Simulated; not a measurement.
# Sn2O6Ca2, BLYP: a self-consistent calculation at fixed positions

Program: an electronic-structure code (development build), plane waves with its own PAW datasets. The cell is strained, with displaced atoms. It was generated, and needn't be a real material.

## Input

Lengths are in Å, energies in eV and positions fractional. Keys for the starting density, mixing and convergence are left out.

```yaml
crystal:
  lattice:
    - [7.600283, -0.196212, -0.035963]
    - [-0.098106, 3.872047, 0.06727]
    - [-0.017981, 0.06727, 3.782273]
  atoms:
    - { symbol: Sn, position: [0.005129, 0.011895, 0.994628] }
    - { symbol: Sn, position: [0.497205, 0.003746, 0.997472] }
    - { symbol: O, position: [0.000811, 0.492977, 0.501435] }
    - { symbol: O, position: [0.496222, 0.501823, 0.505587] }
    - { symbol: O, position: [0.252391, 0.996134, 0.522524] }
    - { symbol: O, position: [0.7511, 0.009668, 0.499192] }
    - { symbol: O, position: [0.247875, 0.496313, 0.988987] }
    - { symbol: O, position: [0.748632, 0.5098, 0.002021] }
    - { symbol: Ca, position: [0.252358, 0.485763, 0.49103] }
    - { symbol: Ca, position: [0.747398, 0.507092, 0.488387] }
kpoints:
  mp_grid: { grid: [3, 5, 5], shift: [0.5, 0.0, 0.5] }
magnetization:
  spin_polarized: false
scf:
  occupations: { method: fermi_dirac, width: 0.1245 }
  lower_state_search: "off"
hamiltonian:
  pseudopotentials: { kind: paw }
  xc: blyp
basis:
  ecutwfc: 420
```

## Result

- Free energy: -19129.2775 eV per cell, -1912.9278 eV per atom (its zero depends on the PAW datasets)
- Energy extrapolated to zero smearing: -19129.0846 eV per cell
- Valence electrons: 84
- k-points at the start of the run: 38
- Spin: not polarised

Electrons near each atom are the smooth valence density's integral over a sphere (radii in Å: Sn 1.40, O 0.95, Ca 1.40). The spheres may overlap, only waves up to 11 Å⁻¹ are summed, and the values aren't ionic charges.

| Atom | Electrons |
|---|---|
| Sn 1 | 11.89 |
| Sn 2 | 11.90 |
| O 3 | 5.67 |
| O 4 | 5.71 |
| O 5 | 5.69 |
| O 6 | 5.67 |
| O 7 | 5.70 |
| O 8 | 5.69 |
| Ca 9 | 10.87 |
| Ca 10 | 10.73 |

Long-wave Fourier components of the smooth valence density, as its integral over the cell times exp(-iG·r), in electrons:

| h k l | d, Å | Re | Im |
|---|---|---|---|
| 1 0 0 | 7.593 | -0.30 | -0.79 |
| 0 1 0 | 3.866 | -4.73 | -1.40 |
| 2 0 0 | 3.796 | -4.80 | -0.12 |
| 0 0 1 | 3.780 | -4.71 | 0.77 |
| 1 -1 0 | 3.519 | 1.01 | 0.42 |
| 1 0 -1 | 3.395 | -0.97 | -0.36 |
| 1 1 0 | 3.377 | -0.76 | -1.02 |
| 1 0 1 | 3.373 | 1.46 | -0.28 |
| 2 -1 0 | 2.780 | 17.3 | 0.66 |
| 0 1 1 | 2.751 | 17.1 | 1.17 |
| 2 0 -1 | 2.690 | 16.7 | -1.13 |
| 2 0 1 | 2.668 | 16.6 | -0.31 |
| 0 1 -1 | 2.657 | 16.5 | -1.20 |
| 2 1 0 | 2.643 | 16.4 | -0.60 |

This state isn't known to be the ground state.
